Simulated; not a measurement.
# K2Ge2Al2O7, r2SCAN: a self-consistent calculation at fixed positions

Program: an electronic-structure code (development build), plane waves with its own PAW datasets. The cell is a known structure type with other elements put in, at an estimated volume. It was generated, and needn't be a real material.

## Input

Lengths are in Å, energies in eV and positions fractional. Keys for the starting density, mixing and convergence are left out.

```yaml
crystal:
  lattice:
    - [5.380529, 0.0, 0.0]
    - [-2.690264, 4.659676, 0.0]
    - [0.0, 0.0, 7.685105]
  atoms:
    - { symbol: K, position: [0.33333, 0.66667, 0.58969] }
    - { symbol: K, position: [0.66667, 0.33333, 0.41031] }
    - { symbol: Ge, position: [0.33333, 0.66667, 0.15516] }
    - { symbol: Ge, position: [0.66667, 0.33333, 0.84484] }
    - { symbol: Al, position: [0.0, 0.0, 0.21158] }
    - { symbol: Al, position: [0.0, 0.0, 0.78842] }
    - { symbol: O, position: [0.16874, 0.83126, 0.2895] }
    - { symbol: O, position: [0.16874, 0.33748, 0.2895] }
    - { symbol: O, position: [0.66252, 0.83126, 0.2895] }
    - { symbol: O, position: [0.83126, 0.16874, 0.7105] }
    - { symbol: O, position: [0.33748, 0.16874, 0.7105] }
    - { symbol: O, position: [0.83126, 0.66252, 0.7105] }
    - { symbol: O, position: [0.0, 0.0, 0.0] }
kpoints:
  mp_grid: { grid: [4, 4, 3], shift: [0.0, 0.0, 0.0] }
magnetization:
  spin_polarized: false
scf:
  occupations: { method: fermi_dirac }
  lower_state_search: "off"
hamiltonian:
  pseudopotentials: { kind: paw }
  xc: r2scan
basis:
  ecutwfc: 500
```

## Result

- Free energy: -16760.1528 eV per cell, -1289.2425 eV per atom (its zero depends on the PAW datasets)
- Energy extrapolated to zero smearing: -16760.0654 eV per cell
- Valence electrons: 94
- k-points at the start of the run: 9
- Spin: not polarised

Electrons near each atom are the smooth valence density's integral over a sphere (radii in Å: K 1.40, Ge 1.40, Al 1.40, O 0.95). The spheres may overlap, only waves up to 11 Å⁻¹ are summed, and the values aren't ionic charges.

| Atom | Electrons |
|---|---|
| K 1 | 7.87 |
| K 2 | 7.87 |
| Ge 3 | 13.63 |
| Ge 4 | 13.63 |
| Al 5 | 5.82 |
| Al 6 | 5.82 |
| O 7 | 5.83 |
| O 8 | 5.83 |
| O 9 | 5.83 |
| O 10 | 5.83 |
| O 11 | 5.83 |
| O 12 | 5.83 |
| O 13 | 5.97 |

Long-wave Fourier components of the smooth valence density, as its integral over the cell times exp(-iG·r), in electrons:

| h k l | d, Å | Re | Im |
|---|---|---|---|
| 0 0 1 | 7.685 | -0.79 | 0.00 |
| 1 -1 0 | 4.660 | -4.96 | 0.00 |
| 0 1 0 | 4.660 | -4.96 | 0.00 |
| 1 0 0 | 4.660 | -4.96 | 0.00 |
| 0 1 1 | 3.985 | 22.7 | 0.00 |
| 0 1 -1 | 3.985 | -14.9 | 0.00 |
| 1 0 1 | 3.985 | -14.9 | 0.00 |
| 1 0 -1 | 3.985 | 22.7 | 0.00 |
| 1 -1 1 | 3.985 | 22.7 | 0.00 |
| 1 -1 -1 | 3.985 | -14.9 | 0.00 |
| 0 0 2 | 3.843 | -26.3 | 0.00 |
| 0 1 2 | 2.965 | 20.7 | 0.00 |
| 0 1 -2 | 2.965 | -17.8 | 0.00 |
| 1 0 2 | 2.965 | -17.8 | 0.00 |

This state isn't known to be the ground state.
